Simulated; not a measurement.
# Cs2Cl6Mn, r2SCAN: a self-consistent calculation at fixed positions

Program: an electronic-structure code (development build), plane waves with its own PAW datasets. The cell is a known structure type with other elements put in, at an estimated volume. It was generated, and needn't be a real material.

## Input

Lengths are in Å, energies in eV and positions fractional. Keys for the starting density, mixing and convergence are left out.

```yaml
crystal:
  lattice:
    - [0.0, 4.97347752, 4.97347752]
    - [4.97347752, 0.0, 4.97347752]
    - [4.97347752, 4.97347752, 0.0]
  atoms:
    - { symbol: Cs, position: [0.25, 0.25, 0.25] }
    - { symbol: Cs, position: [0.75, 0.75, 0.75] }
    - { symbol: Cl, position: [0.768, 0.232, 0.232] }
    - { symbol: Cl, position: [0.232, 0.768, 0.232] }
    - { symbol: Cl, position: [0.232, 0.768, 0.768] }
    - { symbol: Cl, position: [0.768, 0.232, 0.768] }
    - { symbol: Cl, position: [0.232, 0.232, 0.768] }
    - { symbol: Cl, position: [0.768, 0.768, 0.232] }
    - { symbol: Mn, position: [0.0, 0.0, 0.0] }
kpoints:
  mp_grid: { grid: [3, 3, 3], shift: [0.0, 0.0, 0.0] }
magnetization:
  spin_polarized: false
scf:
  occupations: { method: fermi_dirac }
  lower_state_search: "off"
hamiltonian:
  pseudopotentials: { kind: paw }
  xc: r2scan
basis:
  ecutwfc: 500
```

## Result

- Free energy: -21790.2432 eV per cell, -2421.1381 eV per atom (its zero depends on the PAW datasets)
- Energy extrapolated to zero smearing: -21790.0502 eV per cell
- Valence electrons: 75
- k-points at the start of the run: 4
- Spin: not polarised

Electrons near each atom are the smooth valence density's integral over a sphere (radii in Å: Cs 1.40, Cl 1.28, Mn 1.40). The spheres may overlap, only waves up to 11 Å⁻¹ are summed, and the values aren't ionic charges.

| Atom | Electrons |
|---|---|
| Cs 1 | 6.70 |
| Cs 2 | 6.70 |
| Cl 3 | 6.21 |
| Cl 4 | 6.21 |
| Cl 5 | 6.21 |
| Cl 6 | 6.21 |
| Cl 7 | 6.21 |
| Cl 8 | 6.21 |
| Mn 9 | 14.62 |

Long-wave Fourier components of the smooth valence density, as its integral over the cell times exp(-iG·r), in electrons:

| h k l | d, Å | Re | Im |
|---|---|---|---|
| 0 0 1 | 5.743 | 17.1 | 0.00 |
| 0 1 0 | 5.743 | 17.1 | 0.00 |
| 1 0 0 | 5.743 | 17.1 | 0.00 |
| 1 1 1 | 5.743 | 17.1 | 0.00 |
| 0 1 1 | 4.973 | 12.3 | 0.00 |
| 1 0 1 | 4.973 | 12.3 | 0.00 |
| 1 1 0 | 4.973 | 12.3 | 0.00 |
| 0 1 -1 | 3.517 | 10.9 | 0.00 |
| 1 0 -1 | 3.517 | 10.9 | 0.00 |
| 1 1 2 | 3.517 | 10.9 | 0.00 |
| 1 2 1 | 3.517 | 10.9 | 0.00 |
| 1 -1 0 | 3.517 | 10.9 | 0.00 |
| 2 1 1 | 3.517 | 10.9 | 0.00 |
| 0 1 2 | 2.999 | 9.44 | 0.00 |

This state isn't known to be the ground state.
